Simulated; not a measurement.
# BaGaHSn, PBE: a self-consistent calculation at fixed positions

Program: an electronic-structure code (development build), plane waves with its own PAW datasets. The cell is strained, with displaced atoms. It was generated, and needn't be a real material.

## Input

Lengths are in Å, energies in eV and positions fractional. Keys for the starting density, mixing and convergence are left out.

```yaml
crystal:
  lattice:
    - [4.360035, 0.037217, -0.013134]
    - [-2.147786, 3.935398, -0.07814]
    - [-0.015263, -0.113667, 5.131535]
  atoms:
    - { symbol: Ba, position: [0.995485, 0.993686, 0.003057] }
    - { symbol: Ga, position: [0.665006, 0.335556, 0.55462] }
    - { symbol: H, position: [0.672258, 0.335492, 0.876865] }
    - { symbol: Sn, position: [0.323778, 0.65966, 0.43951] }
kpoints:
  mp_grid: { grid: [5, 5, 4], shift: [0.5, 0.0, 0.0] }
magnetization:
  spin_polarized: false
scf:
  occupations: { method: fermi_dirac, width: 0.1451 }
  lower_state_search: "off"
hamiltonian:
  pseudopotentials: { kind: paw }
  xc: pbe
basis:
  ecutwfc: 420
```

## Result

- Free energy: -15774.4863 eV per cell, -3943.6216 eV per atom (its zero depends on the PAW datasets)
- Energy extrapolated to zero smearing: -15774.4799 eV per cell
- Valence electrons: 38
- k-points at the start of the run: 51
- Spin: not polarised

Electrons near each atom are the smooth valence density's integral over a sphere (radii in Å: Ba 1.40, Ga 1.40, H 0.66, Sn 1.40). The spheres may overlap, only waves up to 11 Å⁻¹ are summed, and the values aren't ionic charges.

| Atom | Electrons |
|---|---|
| Ba 1 | 7.41 |
| Ga 2 | 12.23 |
| H 3 | 0.69 |
| Sn 4 | 12.45 |

Long-wave Fourier components of the smooth valence density, as its integral over the cell times exp(-iG·r), in electrons:

| h k l | d, Å | Re | Im |
|---|---|---|---|
| 0 0 1 | 5.128 | -13.9 | 0.04 |
| 0 1 0 | 3.951 | -6.05 | -0.90 |
| 1 0 0 | 3.844 | -5.08 | 0.81 |
| 1 -1 0 | 3.791 | -5.48 | -1.26 |
| 0 1 -1 | 3.198 | 6.47 | 0.76 |
| 1 0 -1 | 3.115 | 17.3 | 0.53 |
| 1 -1 1 | 3.072 | 17.2 | 0.29 |
| 0 1 1 | 3.066 | 17.6 | 0.40 |
| 1 0 1 | 3.038 | 5.18 | -0.50 |
| 1 -1 -1 | 3.025 | 5.44 | 0.73 |
| 0 0 2 | 2.564 | 13.8 | 0.12 |
| 1 1 0 | 2.271 | 15.9 | 0.69 |
| 1 -2 0 | 2.238 | 15.6 | 0.04 |
| 0 1 -2 | 2.195 | 3.22 | -1.26 |

This state isn't known to be the ground state.
